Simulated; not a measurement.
# NBiCa3, r2SCAN: a self-consistent calculation at fixed positions

Program: an electronic-structure code (development build), plane waves with its own PAW datasets. The cell matches entry 1527230 of the Crystallography Open Database, at 1.018 times its volume per atom.

## Input

Lengths are in Å, energies in eV and positions fractional. Keys for the starting density, mixing and convergence are left out.

```yaml
crystal:
  lattice:
    - [4.918308, 0.0, 0.0]
    - [0.0, 4.918308, 0.0]
    - [0.0, 0.0, 4.918308]
  atoms:
    - { symbol: "N", position: [0.5, 0.5, 0.5] }
    - { symbol: Bi, position: [0.0, 0.0, 0.0] }
    - { symbol: Ca, position: [0.0, 0.5, 0.5] }
    - { symbol: Ca, position: [0.5, 0.0, 0.5] }
    - { symbol: Ca, position: [0.5, 0.5, 0.0] }
kpoints:
  mp_grid: { grid: [4, 4, 4], shift: [0.5, 0.5, 0.5] }
magnetization:
  spin_polarized: false
scf:
  occupations: { method: fermi_dirac, width: 0.142 }
  lower_state_search: "off"
hamiltonian:
  pseudopotentials: { kind: paw }
  xc: r2scan
basis:
  ecutwfc: 500
```

## Result

- Free energy: -18266.9880 eV per cell, -3653.3976 eV per atom (its zero depends on the PAW datasets)
- Energy extrapolated to zero smearing: -18266.9875 eV per cell
- Valence electrons: 50
- k-points at the start of the run: 4
- Spin: not polarised

Electrons near each atom are the smooth valence density's integral over a sphere (radii in Å: N 1.02, Bi 1.40, Ca 1.40). The spheres may overlap, only waves up to 11 Å⁻¹ are summed, and the values aren't ionic charges.

| Atom | Electrons |
|---|---|
| N 1 | 4.77 |
| Bi 2 | 13.03 |
| Ca 3 | 8.50 |
| Ca 4 | 8.50 |
| Ca 5 | 8.50 |

Long-wave Fourier components of the smooth valence density, as its integral over the cell times exp(-iG·r), in electrons:

| h k l | d, Å | Re | Im |
|---|---|---|---|
| 0 0 1 | 4.918 | -0.64 | 0.00 |
| 0 1 0 | 4.918 | -0.64 | 0.00 |
| 1 0 0 | 4.918 | -0.64 | 0.00 |
| 0 1 1 | 3.478 | 7.02 | 0.00 |
| 0 1 -1 | 3.478 | 7.02 | 0.00 |
| 1 0 1 | 3.478 | 7.02 | 0.00 |
| 1 0 -1 | 3.478 | 7.02 | 0.00 |
| 1 1 0 | 3.478 | 7.02 | 0.00 |
| 1 -1 0 | 3.478 | 7.02 | 0.00 |
| 1 1 1 | 2.840 | 20.1 | 0.00 |
| 1 1 -1 | 2.840 | 20.1 | 0.00 |
| 1 -1 1 | 2.840 | 20.1 | 0.00 |
| 1 -1 -1 | 2.840 | 20.1 | 0.00 |
| 0 0 2 | 2.459 | 22.9 | 0.00 |

This state isn't known to be the ground state.
